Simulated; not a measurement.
# Pb2Sb2C4Cl2, PBE: a self-consistent calculation at fixed positions

Program: an electronic-structure code (development build), plane waves with its own PAW datasets. The cell is a known structure type with other elements put in, at an estimated volume. It was generated, and needn't be a real material.

## Input

Lengths are in Å, energies in eV and positions fractional. Keys for the starting density, mixing and convergence are left out.

```yaml
crystal:
  lattice:
    - [5.598078, 0.0, 0.0]
    - [2.799039, -6.117121, 0.0]
    - [0.0, 0.0, -5.443214]
  atoms:
    - { symbol: Pb, position: [0.3812, 0.2376, 0.75] }
    - { symbol: Pb, position: [0.6188, 0.7624, 0.25] }
    - { symbol: Sb, position: [0.0795, 0.841, 0.75] }
    - { symbol: Sb, position: [0.9205, 0.159, 0.25] }
    - { symbol: C, position: [0.2183, 0.0, 0.0] }
    - { symbol: C, position: [0.7817, 0.0, 0.5] }
    - { symbol: C, position: [0.7817, 0.0, 0.0] }
    - { symbol: C, position: [0.2183, 0.0, 0.5] }
    - { symbol: Cl, position: [0.7458, 0.5084, 0.75] }
    - { symbol: Cl, position: [0.2542, 0.4916, 0.25] }
kpoints:
  mp_grid: { grid: [4, 3, 4], shift: [0.0, 0.0, 0.5] }
magnetization:
  spin_polarized: false
scf:
  occupations: { method: fermi_dirac }
  lower_state_search: "off"
hamiltonian:
  pseudopotentials: { kind: paw }
  xc: pbe
basis:
  ecutwfc: 420
```

## Result

- Free energy: -39931.4674 eV per cell, -3993.1467 eV per atom (its zero depends on the PAW datasets)
- Energy extrapolated to zero smearing: -39931.3881 eV per cell
- Valence electrons: 88
- k-points at the start of the run: 14
- Spin: not polarised

Electrons near each atom are the smooth valence density's integral over a sphere (radii in Å: Pb 1.40, Sb 1.40, C 1.06, Cl 1.28). The spheres may overlap, only waves up to 11 Å⁻¹ are summed, and the values aren't ionic charges.

| Atom | Electrons |
|---|---|
| Pb 1 | 11.90 |
| Pb 2 | 11.90 |
| Sb 3 | 13.65 |
| Sb 4 | 13.65 |
| C 5 | 3.67 |
| C 6 | 3.67 |
| C 7 | 3.67 |
| C 8 | 3.67 |
| Cl 9 | 6.17 |
| Cl 10 | 6.17 |

Long-wave Fourier components of the smooth valence density, as its integral over the cell times exp(-iG·r), in electrons:

| h k l | d, Å | Re | Im |
|---|---|---|---|
| 0 1 0 | 6.117 | 17.7 | 0.00 |
| 1 0 0 | 5.090 | 7.51 | 0.00 |
| 1 1 0 | 5.090 | 7.51 | 0.00 |
| 0 1 1 | 4.066 | 0.34 | 0.00 |
| 0 1 -1 | 4.066 | -0.34 | 0.00 |
| 1 0 1 | 3.718 | 13.0 | 0.00 |
| 1 0 -1 | 3.718 | -13.0 | 0.00 |
| 1 1 1 | 3.718 | -13.0 | 0.00 |
| 1 1 -1 | 3.718 | 13.0 | 0.00 |
| 1 2 0 | 3.296 | 14.1 | 0.00 |
| 1 -1 0 | 3.296 | 14.1 | 0.00 |
| 0 2 0 | 3.059 | -5.78 | 0.00 |
| 1 2 1 | 2.820 | -34.1 | 0.00 |
| 1 2 -1 | 2.820 | 34.1 | 0.00 |

This state isn't known to be the ground state.
